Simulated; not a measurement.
# Ge4Ba2Al4, r2SCAN: a self-consistent calculation at fixed positions

Program: an electronic-structure code (development build), plane waves with its own PAW datasets. The cell is disordered. It was generated, and needn't be a real material.

## Input

Lengths are in Å, energies in eV and positions fractional. Keys for the starting density, mixing and convergence are left out.

```yaml
crystal:
  lattice:
    - [5.873389, -0.845508, -0.142757]
    - [1.386721, 7.671832, 0.676221]
    - [-0.360721, 0.880865, 5.815763]
  atoms:
    - { symbol: Ge, position: [0.534879, 0.43721, 0.862534] }
    - { symbol: Ge, position: [0.756749, 0.829782, 0.021775] }
    - { symbol: Ge, position: [0.559604, 0.125811, 0.74398] }
    - { symbol: Ge, position: [0.949819, 0.568053, 0.869146] }
    - { symbol: Ba, position: [0.958989, 0.947124, 0.502966] }
    - { symbol: Ba, position: [0.786971, 0.441683, 0.386914] }
    - { symbol: Al, position: [0.406512, 0.009827, 0.161699] }
    - { symbol: Al, position: [0.442992, 0.728236, 0.520383] }
    - { symbol: Al, position: [0.331397, 0.729615, 0.95086] }
    - { symbol: Al, position: [0.152424, 0.262186, 0.848215] }
kpoints:
  mp_grid: { grid: [3, 3, 3], shift: [0.0, 0.0, 0.5] }
magnetization:
  spin_polarized: false
scf:
  occupations: { method: cold, width: 0.2065 }
  lower_state_search: "off"
hamiltonian:
  pseudopotentials: { kind: paw }
  xc: r2scan
basis:
  ecutwfc: 500
```

## Result

- Free energy: -31300.8783 eV per cell, -3130.0878 eV per atom (its zero depends on the PAW datasets)
- Energy extrapolated to zero smearing: -31300.8786 eV per cell
- Valence electrons: 88
- k-points at the start of the run: 14
- Spin: not polarised

Electrons near each atom are the smooth valence density's integral over a sphere (radii in Å: Ge 1.40, Ba 1.40, Al 1.40). The spheres may overlap, only waves up to 11 Å⁻¹ are summed, and the values aren't ionic charges.

| Atom | Electrons |
|---|---|
| Ge 1 | 12.94 |
| Ge 2 | 12.91 |
| Ge 3 | 12.82 |
| Ge 4 | 12.93 |
| Ba 5 | 7.42 |
| Ba 6 | 7.43 |
| Al 7 | 1.99 |
| Al 8 | 1.93 |
| Al 9 | 1.96 |
| Al 10 | 1.91 |

Long-wave Fourier components of the smooth valence density, as the integral over the cell of the density times exp(-iG·r), in electrons:

| h k l | d, Å | Re | Im |
|---|---|---|---|
| 0 1 0 | 7.619 | -6.85 | 4.54 |
| 1 0 0 | 5.892 | -6.09 | 27.4 |
| 0 0 1 | 5.709 | 18.0 | 25.6 |
| 0 1 1 | 5.162 | -1.09 | 3.32 |
| 1 1 0 | 4.799 | -9.52 | 14.2 |
| 1 -1 0 | 4.534 | 1.82 | -17.2 |
| 1 0 -1 | 4.361 | -1.95 | 18.7 |
| 0 1 -1 | 4.141 | -17.8 | 15.5 |
| 1 -1 -1 | 4.014 | -4.05 | 6.56 |
| 1 0 1 | 3.881 | -7.47 | -2.11 |
| 0 2 0 | 3.809 | 14.5 | 3.64 |
| 1 1 1 | 3.763 | -28.9 | 5.46 |
| 1 1 -1 | 3.590 | 0.14 | 10.5 |
| 0 2 1 | 3.562 | 11.8 | 11.2 |

This state isn't known to be the ground state.
